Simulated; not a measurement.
# Cl6TeK2, B3LYP: a self-consistent calculation at fixed positions

Program: an electronic-structure code (development build), plane waves with its own PAW datasets. The cell is a known structure type with other elements put in, then strained and with its atoms displaced. It was generated, and needn't be a real material.

## Input

Lengths are in Å, energies in eV and positions fractional. Keys for the starting density, mixing and convergence are left out.

```yaml
crystal:
  lattice:
    - [-0.050433, 5.177546, 4.988308]
    - [5.232481, -0.171087, 5.108961]
    - [5.086979, 5.152698, -0.025586]
  atoms:
    - { symbol: Cl, position: [0.755368, 0.230129, 0.264833] }
    - { symbol: Cl, position: [0.260723, 0.75616, 0.231057] }
    - { symbol: Cl, position: [0.266344, 0.758098, 0.720382] }
    - { symbol: Cl, position: [0.744767, 0.266462, 0.737881] }
    - { symbol: Cl, position: [0.248801, 0.221672, 0.769318] }
    - { symbol: Cl, position: [0.763602, 0.751495, 0.241672] }
    - { symbol: Te, position: [0.002712, 0.012275, 0.011013] }
    - { symbol: K, position: [0.230809, 0.258129, 0.246637] }
    - { symbol: K, position: [0.751808, 0.744685, 0.754197] }
kpoints:
  mp_grid: { grid: [2, 2, 2], shift: [0, 0, 0] }
magnetization:
  spin_polarized: false
scf:
  occupations: { method: cold, width: 0.0481 }
hamiltonian:
  pseudopotentials: { kind: paw }
  xc: b3lyp
basis:
  ecutwfc: 420
```

## Result

The hybrid ran on the mesh above. Its free energy and density were then corrected to a 3×3×3 mesh, by adding the change that a BLYP run showed between the two meshes.

- Free energy: -16602.7944 eV per cell, -1844.7549 eV per atom (its zero depends on the PAW datasets)
- Valence electrons: 76
- k-points at the start of the run: 8
- Spin: not polarised

Electrons near each atom are the smooth valence density's integral over a sphere (radii in Å: Cl 1.28, Te 1.40, K 1.40). The spheres may overlap, only waves up to 11 Å⁻¹ are summed, and the values aren't ionic charges.

| Atom | Electrons |
|---|---|
| Cl 1 | 6.21 |
| Cl 2 | 6.19 |
| Cl 3 | 6.16 |
| Cl 4 | 6.16 |
| Cl 5 | 6.29 |
| Cl 6 | 6.22 |
| Te 7 | 13.87 |
| K 8 | 7.77 |
| K 9 | 7.77 |

Long-wave Fourier components of the smooth valence density, as its integral over the cell times exp(-iG·r), in electrons:

| h k l | d, Å | Re | Im |
|---|---|---|---|
| 0 1 0 | 6.130 | 14.5 | -0.70 |
| 1 0 0 | 5.940 | 13.8 | -0.11 |
| 0 0 1 | 5.907 | 13.2 | -0.86 |
| 1 1 1 | 5.869 | 12.8 | -1.83 |
| 1 0 1 | 5.246 | 9.91 | -3.81 |
| 0 1 1 | 5.182 | 9.80 | -1.78 |
| 1 1 0 | 5.059 | 9.82 | -3.66 |
| 1 -1 0 | 3.757 | 13.4 | 0.77 |
| 0 1 -1 | 3.694 | 13.5 | 0.21 |
| 1 2 1 | 3.652 | 13.2 | -3.96 |
| 1 1 2 | 3.620 | 13.1 | -3.66 |
| 2 1 1 | 3.592 | 13.0 | -0.88 |
| 1 0 -1 | 3.588 | 13.3 | 1.27 |
| 1 -1 1 | 3.213 | 14.1 | -0.24 |

This state isn't known to be the ground state.
